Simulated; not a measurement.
# Se4SnCdAg2, BLYP: a self-consistent calculation at fixed positions

Program: an electronic-structure code (development build), plane waves with its own PAW datasets. The cell is a known structure type with other elements put in, then strained and with its atoms displaced. It was generated, and needn't be a real material.

## Input

Lengths are in Å, energies in eV and positions fractional. Keys for the starting density, mixing and convergence are left out.

```yaml
crystal:
  lattice:
    - [-0.110731, 6.138881, 0.122886]
    - [5.821528, -0.110731, -0.056992]
    - [2.911103, 2.893964, -5.948776]
  atoms:
    - { symbol: Se, position: [0.406313, 0.405549, 0.729168] }
    - { symbol: Se, position: [0.587361, 0.122729, 0.27681] }
    - { symbol: Se, position: [0.867976, 0.883024, 0.720878] }
    - { symbol: Se, position: [0.130139, 0.592426, 0.274554] }
    - { symbol: Sn, position: [0.49454, 0.497132, 0.00592] }
    - { symbol: Cd, position: [0.985152, 0.964626, 0.030771] }
    - { symbol: Ag, position: [0.731241, 0.248242, 0.486194] }
    - { symbol: Ag, position: [0.238613, 0.754852, 0.49609] }
kpoints:
  mp_grid: { grid: [3, 4, 3], shift: [0.5, 0.0, 0.0] }
magnetization:
  spin_polarized: false
scf:
  occupations: { method: fermi_dirac }
  lower_state_search: "off"
hamiltonian:
  pseudopotentials: { kind: paw }
  xc: blyp
basis:
  ecutwfc: 420
```

## Result

- Free energy: -51444.6277 eV per cell, -6430.5785 eV per atom (its zero depends on the PAW datasets)
- Energy extrapolated to zero smearing: -51444.6223 eV per cell
- Valence electrons: 136
- k-points at the start of the run: 19
- Spin: not polarised

Electrons near each atom are the smooth valence density's integral over a sphere (radii in Å: Se 1.40, Sn 1.40, Cd 1.40, Ag 1.40). The spheres may overlap, only waves up to 11 Å⁻¹ are summed, and the values aren't ionic charges.

| Atom | Electrons |
|---|---|
| Se 1 | 15.10 |
| Se 2 | 15.25 |
| Se 3 | 15.07 |
| Se 4 | 15.16 |
| Sn 5 | 12.33 |
| Cd 6 | 18.61 |
| Ag 7 | 18.28 |
| Ag 8 | 18.26 |

Long-wave Fourier components of the smooth valence density, as its integral over the cell times exp(-iG·r), in electrons:

| h k l | d, Å | Re | Im |
|---|---|---|---|
| 0 0 1 | 5.977 | -13.7 | -5.65 |
| 1 0 0 | 5.546 | 0.54 | 0.80 |
| 1 0 1 | 5.371 | 2.64 | -1.88 |
| 0 1 1 | 5.269 | 0.52 | 0.76 |
| 0 1 0 | 5.195 | 3.35 | 3.05 |
| 1 -1 0 | 4.300 | -3.73 | -3.77 |
| 1 1 1 | 4.146 | -3.53 | 0.17 |
| 1 -1 -1 | 3.560 | 53.0 | -44.3 |
| 1 1 0 | 3.429 | 49.8 | 53.1 |
| 1 -1 1 | 3.424 | 49.1 | 45.4 |
| 1 0 -1 | 3.403 | 9.60 | 2.97 |
| 1 1 2 | 3.385 | 50.0 | -41.8 |
| 0 1 2 | 3.316 | 12.1 | -1.81 |
| 1 0 2 | 3.283 | 8.43 | -4.81 |

This state isn't known to be the ground state.
